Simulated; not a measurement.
# O8Se4, PBE: a self-consistent calculation at fixed positions

Program: an electronic-structure code (development build), plane waves with its own PAW datasets. The cell is strained, with displaced atoms. It was generated, and needn't be a real material.

## Input

Lengths are in Å, energies in eV and positions fractional. Keys for the starting density, mixing and convergence are left out.

```yaml
crystal:
  lattice:
    - [5.144578, -0.024325, 0.003638]
    - [-0.021439, 4.518607, 0.004444]
    - [0.005401, 0.007487, 7.520274]
  atoms:
    - { symbol: O, position: [0.263742, 0.165186, 0.848234] }
    - { symbol: O, position: [0.743187, 0.85561, 0.356772] }
    - { symbol: O, position: [0.784022, 0.17329, 0.849754] }
    - { symbol: O, position: [0.233377, 0.865996, 0.338788] }
    - { symbol: O, position: [0.535861, 0.630348, 0.94658] }
    - { symbol: O, position: [0.498546, 0.391724, 0.439897] }
    - { symbol: O, position: [0.984166, 0.721755, 0.6806] }
    - { symbol: O, position: [0.997331, 0.289464, 0.169798] }
    - { symbol: Se, position: [0.500871, 0.269972, 0.000881] }
    - { symbol: Se, position: [0.48234, 0.739072, 0.49261] }
    - { symbol: Se, position: [0.017624, 0.117878, 0.378279] }
    - { symbol: Se, position: [0.992504, 0.90393, 0.864479] }
kpoints:
  mp_grid: { grid: [4, 4, 3], shift: [0.0, 0.0, 0.5] }
magnetization:
  spin_polarized: false
scf:
  occupations: { method: fermi_dirac }
  lower_state_search: "off"
hamiltonian:
  pseudopotentials: { kind: paw }
  xc: pbe
basis:
  ecutwfc: 420
```

## Result

- Free energy: -26402.3937 eV per cell, -2200.1995 eV per atom (its zero depends on the PAW datasets)
- Energy extrapolated to zero smearing: -26402.3937 eV per cell
- Valence electrons: 112
- k-points at the start of the run: 26
- Spin: not polarised

Electrons near each atom are the smooth valence density's integral over a sphere (radii in Å: O 0.95, Se 1.40). The spheres may overlap, only waves up to 11 Å⁻¹ are summed, and the values aren't ionic charges.

| Atom | Electrons |
|---|---|
| O 1 | 5.81 |
| O 2 | 5.77 |
| O 3 | 5.88 |
| O 4 | 5.92 |
| O 5 | 5.68 |
| O 6 | 5.76 |
| O 7 | 5.78 |
| O 8 | 5.61 |
| Se 9 | 16.09 |
| Se 10 | 16.46 |
| Se 11 | 16.46 |
| Se 12 | 17.01 |

Long-wave Fourier components of the smooth valence density, as its integral over the cell times exp(-iG·r), in electrons:

| h k l | d, Å | Re | Im |
|---|---|---|---|
| 0 0 1 | 7.520 | -0.32 | 0.05 |
| 1 0 0 | 5.144 | 1.22 | -0.49 |
| 0 1 0 | 4.518 | 19.4 | -1.78 |
| 1 0 1 | 4.249 | -2.59 | 5.34 |
| 1 0 -1 | 4.243 | 2.23 | 1.23 |
| 0 1 1 | 3.877 | -9.42 | -20.4 |
| 0 1 -1 | 3.870 | 6.96 | -21.7 |
| 0 0 2 | 3.760 | 17.9 | 41.6 |
| 1 -1 0 | 3.411 | 26.3 | 0.11 |
| 1 1 0 | 3.379 | 23.8 | -3.48 |
| 1 -1 -1 | 3.107 | -13.5 | -22.4 |
| 1 -1 1 | 3.106 | 15.3 | -19.3 |
| 1 1 1 | 3.085 | -16.4 | 21.2 |
| 1 1 -1 | 3.079 | 15.4 | 19.8 |

This state isn't known to be the ground state.
